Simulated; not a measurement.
# SbLi8O6, a composed functional: a self-consistent calculation at fixed positions

Program: an electronic-structure code (development build), plane waves with its own PAW datasets. The cell is a known structure type with other elements put in, then strained and with its atoms displaced. It was generated, and needn't be a real material.

## Input

Lengths are in Å, energies in eV and positions fractional. Keys for the starting density, mixing and convergence are left out.

```yaml
crystal:
  lattice:
    - [2.842781, 4.812842, 0.051435]
    - [-2.935632, 4.86645, 0.001163]
    - [0.077772, -3.198147, 5.087987]
  atoms:
    - { symbol: Sb, position: [0.980978, 0.026296, 0.982656] }
    - { symbol: Li, position: [0.429756, 0.12065, 0.323846] }
    - { symbol: Li, position: [0.809631, 0.441036, 0.337146] }
    - { symbol: Li, position: [0.118313, 0.779119, 0.344782] }
    - { symbol: Li, position: [0.542297, 0.881779, 0.653084] }
    - { symbol: Li, position: [0.238979, 0.52427, 0.645779] }
    - { symbol: Li, position: [0.905544, 0.246882, 0.696105] }
    - { symbol: Li, position: [0.314934, 0.339337, 0.975231] }
    - { symbol: Li, position: [0.682855, 0.662143, 0.994124] }
    - { symbol: O, position: [0.362348, 0.763533, 0.21753] }
    - { symbol: O, position: [0.080374, 0.385549, 0.233391] }
    - { symbol: O, position: [0.781545, 0.051157, 0.261802] }
    - { symbol: O, position: [0.554798, 0.255076, 0.724942] }
    - { symbol: O, position: [0.913184, 0.58935, 0.729742] }
    - { symbol: O, position: [0.250882, 0.919942, 0.770774] }
kpoints:
  mp_grid: { grid: [4, 4, 4], shift: [0.5, 0.5, 0.5] }
magnetization:
  spin_polarized: false
scf:
  occupations: { method: fermi_dirac }
  lower_state_search: "off"
hamiltonian:
  pseudopotentials: { kind: paw }
  xc:
    exchange: { pbe: { weight: 1.0, kappa: 0.711, mu: 0.2384 } }
    correlation: lyp
basis:
  ecutwfc: 420
```

## Result

- Free energy: -11559.2590 eV per cell, -770.6173 eV per atom (its zero depends on the PAW datasets)
- Energy extrapolated to zero smearing: -11559.1985 eV per cell
- Valence electrons: 75
- k-points at the start of the run: 32
- Spin: not polarised

Electrons near each atom are the smooth valence density's integral over a sphere (radii in Å: Sb 1.40, Li 1.40, O 0.95). The spheres may overlap, only waves up to 11 Å⁻¹ are summed, and the values aren't ionic charges.

| Atom | Electrons |
|---|---|
| Sb 1 | 13.25 |
| Li 2 | 3.92 |
| Li 3 | 3.99 |
| Li 4 | 4.14 |
| Li 5 | 3.63 |
| Li 6 | 4.12 |
| Li 7 | 3.79 |
| Li 8 | 2.92 |
| Li 9 | 2.88 |
| O 10 | 5.65 |
| O 11 | 5.75 |
| O 12 | 5.63 |
| O 13 | 5.67 |
| O 14 | 5.67 |
| O 15 | 5.69 |

Long-wave Fourier components of the smooth valence density, as its integral over the cell times exp(-iG·r), in electrons:

| h k l | d, Å | Re | Im |
|---|---|---|---|
| 0 0 1 | 5.105 | 9.68 | 1.70 |
| 0 1 0 | 4.741 | 9.92 | -2.21 |
| 1 0 0 | 4.713 | 11.7 | -1.64 |
| 1 1 -1 | 4.599 | 10.2 | -2.35 |
| 0 1 -1 | 4.207 | 8.63 | 0.53 |
| 1 1 0 | 4.111 | 7.82 | -1.17 |
| 1 0 -1 | 4.100 | 9.52 | 1.16 |
| 1 0 1 | 3.053 | 6.57 | -2.39 |
| 0 1 1 | 3.026 | 8.14 | -1.28 |
| 1 1 -2 | 2.986 | 6.35 | -2.99 |
| 1 -1 0 | 2.889 | -4.80 | 1.81 |
| 1 2 -1 | 2.840 | -9.91 | -4.05 |
| 2 1 -1 | 2.794 | -5.24 | -1.05 |
| 0 1 -2 | 2.624 | 3.59 | -4.49 |

This state isn't known to be the ground state.
